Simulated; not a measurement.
# HoEuAlSi2, RPBE +U with spin-orbit coupling: a self-consistent calculation at fixed positions

Program: an electronic-structure code (development build), plane waves with its own PAW datasets. The cell is a crystal's, with a point defect. It was generated, and needn't be a real material.

## Input

Lengths are in Å, energies in eV and positions fractional. Keys for the starting density, mixing and convergence are left out.

```yaml
crystal:
  lattice:
    - [0.022671, 0.019889, 4.174873]
    - [4.511146, -2.953605, 2.09744]
    - [4.459536, 2.910298, -2.049088]
  atoms:
    - { symbol: Ho, position: [0.521193, 0.725733, 0.709133] }
    - { symbol: Eu, position: [0.472627, 0.284213, 0.266358] }
    - { symbol: Al, position: [0.027518, 0.998857, 0.022251] }
    - { symbol: Si, position: [0.748709, 0.722277, 0.267363] }
    - { symbol: Si, position: [0.23942, 0.260737, 0.740366] }
kpoints:
  mp_grid: { grid: [5, 4, 4], shift: [0.0, 0.5, 0.0] }
magnetization:
  noncollinear: true
  spin_orbit: true
scf:
  occupations: { method: fermi_dirac }
hamiltonian:
  pseudopotentials: { kind: paw_fr }
  xc: rpbe
  hubbard:
    projectors: all-electron-ortho-atomic
    sites: [{ species: Eu, l: f, u_eff: 6.63 }]
    double_counting: amf
basis:
  ecutwfc: 420
```

## Result

- Free energy: -21954.2284 eV per cell, -4390.8457 eV per atom (its zero depends on the PAW datasets)
- Energy extrapolated to zero smearing: -21953.9430 eV per cell
- Valence electrons: 49
- k-points at the start of the run: 40
- Spin: spinor wavefunctions, with every site's spin moment under 0.01 μB

Electrons near each atom are the smooth valence density's integral over a sphere (radii in Å: Ho 1.40, Eu 1.40, Al 1.40, Si 1.40). The spheres may overlap, only waves up to 11 Å⁻¹ are summed, and the values aren't ionic charges.

| Atom | Electrons |
|---|---|
| Ho 1 | 18.90 |
| Eu 2 | 14.66 |
| Al 3 | 2.13 |
| Si 4 | 3.33 |
| Si 5 | 3.31 |

Eigenvalues of the Hubbard occupation matrices (spin and orbital together):

- Eu 2 4f: 0.01 0.01 0.01 0.01 0.01 0.01 0.01 0.01 1.00 1.00 1.00 1.00 1.00 1.00

Long-wave Fourier components of the smooth valence density, as its integral over the cell times exp(-iG·r), in electrons:

| h k l | d, Å | Re | Im |
|---|---|---|---|
| 0 1 0 | 4.942 | -4.37 | 4.19 |
| 0 0 1 | 4.898 | -4.51 | 3.38 |
| 0 1 1 | 4.485 | -21.3 | -2.81 |
| 1 1 0 | 3.801 | -1.87 | -4.71 |
| 1 0 -1 | 3.769 | 6.37 | 3.12 |
| 1 0 0 | 3.420 | -24.1 | -0.02 |
| 1 1 -1 | 3.389 | -23.4 | 2.86 |
| 0 1 -1 | 2.942 | 20.9 | -2.54 |
| 1 1 1 | 2.724 | 20.9 | 2.09 |
| 1 2 0 | 2.723 | 21.4 | -0.06 |
| 1 -1 -1 | 2.715 | 18.7 | -2.47 |
| 1 0 -2 | 2.685 | 18.3 | -4.35 |
| 0 2 1 | 2.676 | 10.9 | -3.31 |
| 0 1 2 | 2.655 | 11.2 | -2.16 |

This state isn't known to be the ground state. An open f shell has many self-consistent states, and a run often ends in a higher one.
